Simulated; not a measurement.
# K2Fe2S4, PBE: a self-consistent calculation at fixed positions

Program: an electronic-structure code (development build), plane waves with its own PAW datasets. The cell is a known structure type with other elements put in, at an estimated volume. It was generated, and needn't be a real material.

## Input

Lengths are in Å, energies in eV and positions fractional. Keys for the starting density, mixing and convergence are left out.

```yaml
crystal:
  lattice:
    - [3.22767029, 3.25337635, 0.0]
    - [3.22767029, -3.25337635, 0.0]
    - [0.0, 0.0, -8.96008894]
  atoms:
    - { symbol: K, position: [0.25, 0.75, 0.8019] }
    - { symbol: K, position: [0.75, 0.25, 0.1981] }
    - { symbol: Fe, position: [0.25, 0.75, 0.4068] }
    - { symbol: Fe, position: [0.75, 0.25, 0.5932] }
    - { symbol: S, position: [0.25, 0.75, 0.1504] }
    - { symbol: S, position: [0.75, 0.25, 0.8496] }
    - { symbol: S, position: [0.75, 0.75, 0.5] }
    - { symbol: S, position: [0.25, 0.25, 0.5] }
kpoints:
  mp_grid: { grid: [4, 4, 2], shift: [0.5, 0.5, 0.5] }
magnetization:
  spin_polarized: false
scf:
  occupations: { method: fermi_dirac }
  lower_state_search: "off"
hamiltonian:
  pseudopotentials: { kind: paw }
  xc: pbe
basis:
  ecutwfc: 420
```

## Result

- Free energy: -15648.0552 eV per cell, -1956.0069 eV per atom (its zero depends on the PAW datasets)
- Energy extrapolated to zero smearing: -15647.8380 eV per cell
- Valence electrons: 74
- k-points at the start of the run: 6
- Spin: not polarised

Electrons near each atom are the smooth valence density's integral over a sphere (radii in Å: K 1.40, Fe 1.40, S 1.32). The spheres may overlap, only waves up to 11 Å⁻¹ are summed, and the values aren't ionic charges.

| Atom | Electrons |
|---|---|
| K 1 | 7.84 |
| K 2 | 7.84 |
| Fe 3 | 15.55 |
| Fe 4 | 15.55 |
| S 5 | 5.17 |
| S 6 | 5.17 |
| S 7 | 5.30 |
| S 8 | 5.30 |

Long-wave Fourier components of the smooth valence density, as its integral over the cell times exp(-iG·r), in electrons:

| h k l | d, Å | Re | Im |
|---|---|---|---|
| 0 0 1 | 8.960 | -24.6 | 0.00 |
| 0 0 2 | 4.480 | 5.44 | 0.00 |
| 0 1 1 | 4.080 | 8.91 | 0.00 |
| 0 1 -1 | 4.080 | -8.91 | 0.00 |
| 1 0 1 | 4.080 | -8.91 | 0.00 |
| 1 0 -1 | 4.080 | 8.91 | 0.00 |
| 1 -1 0 | 3.253 | -34.5 | 0.00 |
| 1 1 0 | 3.228 | 34.3 | 0.00 |
| 0 1 2 | 3.204 | -22.7 | 0.00 |
| 0 1 -2 | 3.204 | 22.7 | 0.00 |
| 1 0 2 | 3.204 | 22.7 | 0.00 |
| 1 0 -2 | 3.204 | -22.7 | 0.00 |
| 1 -1 1 | 3.058 | 7.40 | 0.00 |
| 1 -1 -1 | 3.058 | 7.40 | 0.00 |

This state isn't known to be the ground state.
